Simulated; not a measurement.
# AuPbTb, PBE with spin-orbit coupling: a self-consistent calculation at fixed positions

Program: an electronic-structure code (development build), plane waves with its own PAW datasets. The cell is strained, with displaced atoms. It was generated, and needn't be a real material.

## Input

Lengths are in Å, energies in eV and positions fractional. Keys for the starting density, mixing and convergence are left out.

```yaml
crystal:
  lattice:
    - [0.045737, 3.405007, 3.484467]
    - [3.427367, 0.029509, 3.500695]
    - [3.474351, 3.468218, -0.017475]
  atoms:
    - { symbol: Au, position: [0.304041, 0.243472, 0.244985] }
    - { symbol: Pb, position: [0.983415, 0.982436, 0.006037] }
    - { symbol: Tb, position: [0.512287, 0.49658, 0.523349], spin: 6, spin_axis: [0.70773, 0.70648, -0.00356] }
kpoints:
  mp_grid: { grid: [5, 5, 5], shift: [0.0, 0.5, 0.5] }
magnetization:
  noncollinear: true
  spin_orbit: true
scf:
  occupations: { method: fermi_dirac }
hamiltonian:
  pseudopotentials: { kind: paw_fr }
  xc: pbe
basis:
  ecutwfc: 420
```

## Result

- Free energy: -35088.5377 eV per cell, -11696.1792 eV per atom (its zero depends on the PAW datasets)
- Energy extrapolated to zero smearing: -35088.4311 eV per cell
- Valence electrons: 52
- k-points at the start of the run: 125
- Spin: spinor wavefunctions
- Total spin moment of the cell: about (-2.9, 3.8, -3.2) μB

Electrons near each atom are the smooth valence density's integral over a sphere (radii in Å: Au 1.40, Pb 1.40, Tb 1.40). The spheres may overlap, only waves up to 11 Å⁻¹ are summed, and the values aren't ionic charges. The spin moments are the program's own, under a smooth weight round each atom that overlaps its neighbours', so an atom can show some of a neighbour's spin and they needn't add up to the total.

| Atom | Electrons | Spin moment (x, y, z), μB |
|---|---|---|
| Au 1 | 17.96 | 0.00, 0.00, 0.00 |
| Pb 2 | 12.18 | 0.00, 0.00, 0.00 |
| Tb 3 | 16.72 | -2.80, 3.64, -3.02 |

Long-wave Fourier components of the smooth valence density, as its integral over the cell times exp(-iG·r), in electrons:

| h k l | d, Å | Re | Im |
|---|---|---|---|
| 0 0 1 | 4.033 | -3.61 | -12.7 |
| 1 1 1 | 4.006 | -0.31 | 18.3 |
| 0 1 0 | 3.959 | -3.66 | -13.5 |
| 1 0 0 | 3.934 | -8.94 | -11.4 |
| 1 1 0 | 3.501 | 8.67 | 4.99 |
| 0 1 1 | 3.427 | 8.06 | -1.91 |
| 1 0 1 | 3.421 | 8.41 | 1.69 |
| 0 1 -1 | 2.459 | 24.8 | 2.57 |
| 1 1 2 | 2.454 | 24.0 | -4.71 |
| 1 0 -1 | 2.449 | 24.2 | -1.93 |
| 1 2 1 | 2.449 | 24.3 | -2.20 |
| 2 1 1 | 2.435 | 22.5 | -6.39 |
| 1 -1 0 | 2.389 | 23.5 | -4.36 |
| 1 1 -1 | 2.114 | -6.20 | -6.77 |

This state isn't known to be the ground state. An open f shell has many self-consistent states, and a run often ends in a higher one.
